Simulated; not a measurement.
# NiSb, PBE: a self-consistent calculation at fixed positions

Program: an electronic-structure code (development build), plane waves with its own PAW datasets. The cell is a crystal's, with a point defect. It was generated, and needn't be a real material.

## Input

Lengths are in Å, energies in eV and positions fractional. Keys for the starting density, mixing and convergence are left out.

```yaml
crystal:
  lattice:
    - [0.09422, 2.865625, 2.980172]
    - [2.918619, 0.093918, 2.980475]
    - [2.987887, 2.935196, 0.024649]
  atoms:
    - { symbol: Ni, position: [0.970686, 0.964527, 0.069657] }
    - { symbol: Sb, position: [0.731583, 0.725964, 0.693371] }
kpoints:
  mp_grid: { grid: [6, 6, 5], shift: [0.0, 0.0, 0.0] }
magnetization:
  spin_polarized: false
scf:
  occupations: { method: tetrahedron }
  lower_state_search: "off"
hamiltonian:
  pseudopotentials: { kind: paw }
  xc: pbe
basis:
  ecutwfc: 420
```

## Result

- Free energy: -12322.9012 eV per cell, -6161.4506 eV per atom (its zero depends on the PAW datasets)
- Valence electrons: 33
- k-points at the start of the run: 92
- Spin: not polarised

Electrons near each atom are the smooth valence density's integral over a sphere (radii in Å: Ni 1.38, Sb 1.40). The spheres may overlap, only waves up to 11 Å⁻¹ are summed, and the values aren't ionic charges.

| Atom | Electrons |
|---|---|
| Ni 1 | 17.82 |
| Sb 2 | 13.31 |

Long-wave Fourier components of the smooth valence density, as its integral over the cell times exp(-iG·r), in electrons:

| h k l | d, Å | Re | Im |
|---|---|---|---|
| 1 1 1 | 3.441 | 20.2 | -8.43 |
| 0 0 1 | 3.403 | 9.62 | 2.92 |
| 1 0 0 | 3.292 | 12.8 | 12.0 |
| 0 1 0 | 3.292 | 12.4 | 12.5 |
| 1 1 0 | 2.968 | 3.96 | 3.06 |
| 0 1 1 | 2.902 | 5.55 | -7.07 |
| 1 0 1 | 2.850 | 5.29 | -7.21 |
| 1 1 2 | 2.094 | 13.1 | 0.21 |
| 1 2 1 | 2.084 | 15.1 | 6.41 |
| 1 0 -1 | 2.067 | 14.6 | 4.83 |
| 2 1 1 | 2.064 | 15.2 | 5.78 |
| 0 1 -1 | 2.047 | 14.2 | 5.34 |
| 1 -1 0 | 1.978 | 16.2 | -0.61 |
| 2 2 1 | 1.797 | 4.87 | 6.72 |

This state isn't known to be the ground state.
